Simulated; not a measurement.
# Ba2Zn2P8, RPBE with spin-orbit coupling: a self-consistent calculation at fixed positions

Program: an electronic-structure code (development build), plane waves with its own PAW datasets. The cell is a known structure type with other elements put in, at an estimated volume. It was generated, and needn't be a real material.

## Input

Lengths are in Å, energies in eV and positions fractional. Keys for the starting density, mixing and convergence are left out.

```yaml
crystal:
  lattice:
    - [4.565779, 0.0, 0.0]
    - [2.28289, -7.914819, 0.0]
    - [0.0, 0.0, -6.357925]
  atoms:
    - { symbol: Ba, position: [0.85245, 0.2951, 0.5383] }
    - { symbol: Ba, position: [0.14755, 0.7049, 0.0383] }
    - { symbol: Zn, position: [0.41302, 0.17396, 0.0] }
    - { symbol: Zn, position: [0.58698, 0.82604, 0.5] }
    - { symbol: P, position: [0.3012, 0.3976, 0.801] }
    - { symbol: P, position: [0.6988, 0.6024, 0.301] }
    - { symbol: P, position: [0.3345, 0.331, 0.27] }
    - { symbol: P, position: [0.6655, 0.669, 0.77] }
    - { symbol: P, position: [0.4702, 0.0596, 0.675] }
    - { symbol: P, position: [0.5298, 0.9404, 0.175] }
    - { symbol: P, position: [0.9208, 0.1584, 0.991] }
    - { symbol: P, position: [0.0792, 0.8416, 0.491] }
kpoints:
  mp_grid: { grid: [4, 3, 3], shift: [0.0, 0.5, 0.0] }
magnetization:
  noncollinear: true
  spin_orbit: true
scf:
  occupations: { method: fermi_dirac }
hamiltonian:
  pseudopotentials: { kind: paw_fr }
  xc: rpbe
basis:
  ecutwfc: 420
```

## Result

- Free energy: -24639.1108 eV per cell, -2053.2592 eV per atom (its zero depends on the PAW datasets)
- Energy extrapolated to zero smearing: -24638.9920 eV per cell
- Valence electrons: 84
- k-points at the start of the run: 14
- Spin: spinor wavefunctions, with every site's spin moment under 0.01 μB

Electrons near each atom are the smooth valence density's integral over a sphere (radii in Å: Ba 1.40, Zn 1.40, P 1.39). The spheres may overlap, only waves up to 11 Å⁻¹ are summed, and the values aren't ionic charges.

| Atom | Electrons |
|---|---|
| Ba 1 | 7.60 |
| Ba 2 | 7.60 |
| Zn 3 | 12.55 |
| Zn 4 | 12.55 |
| P 5 | 4.48 |
| P 6 | 4.48 |
| P 7 | 4.46 |
| P 8 | 4.46 |
| P 9 | 4.54 |
| P 10 | 4.54 |
| P 11 | 4.34 |
| P 12 | 4.34 |

Long-wave Fourier components of the smooth valence density, as its integral over the cell times exp(-iG·r), in electrons:

| h k l | d, Å | Re | Im |
|---|---|---|---|
| 0 1 0 | 7.915 | 7.22 | 0.00 |
| 0 1 1 | 4.957 | 3.54 | -11.2 |
| 0 1 -1 | 4.957 | -3.54 | -11.2 |
| 1 0 0 | 4.387 | -15.7 | 0.00 |
| 1 1 0 | 4.387 | -15.7 | 0.00 |
| 0 2 0 | 3.957 | -19.4 | 0.00 |
| 1 0 1 | 3.611 | -0.86 | -14.9 |
| 1 0 -1 | 3.611 | 0.86 | -14.9 |
| 1 1 1 | 3.611 | 0.86 | 14.9 |
| 1 1 -1 | 3.611 | -0.86 | 14.9 |
| 1 2 0 | 3.453 | -2.05 | 0.00 |
| 1 -1 0 | 3.453 | -2.05 | 0.00 |
| 0 2 1 | 3.360 | 1.52 | -20.6 |
| 0 2 -1 | 3.360 | -1.52 | -20.6 |

This state isn't known to be the ground state.
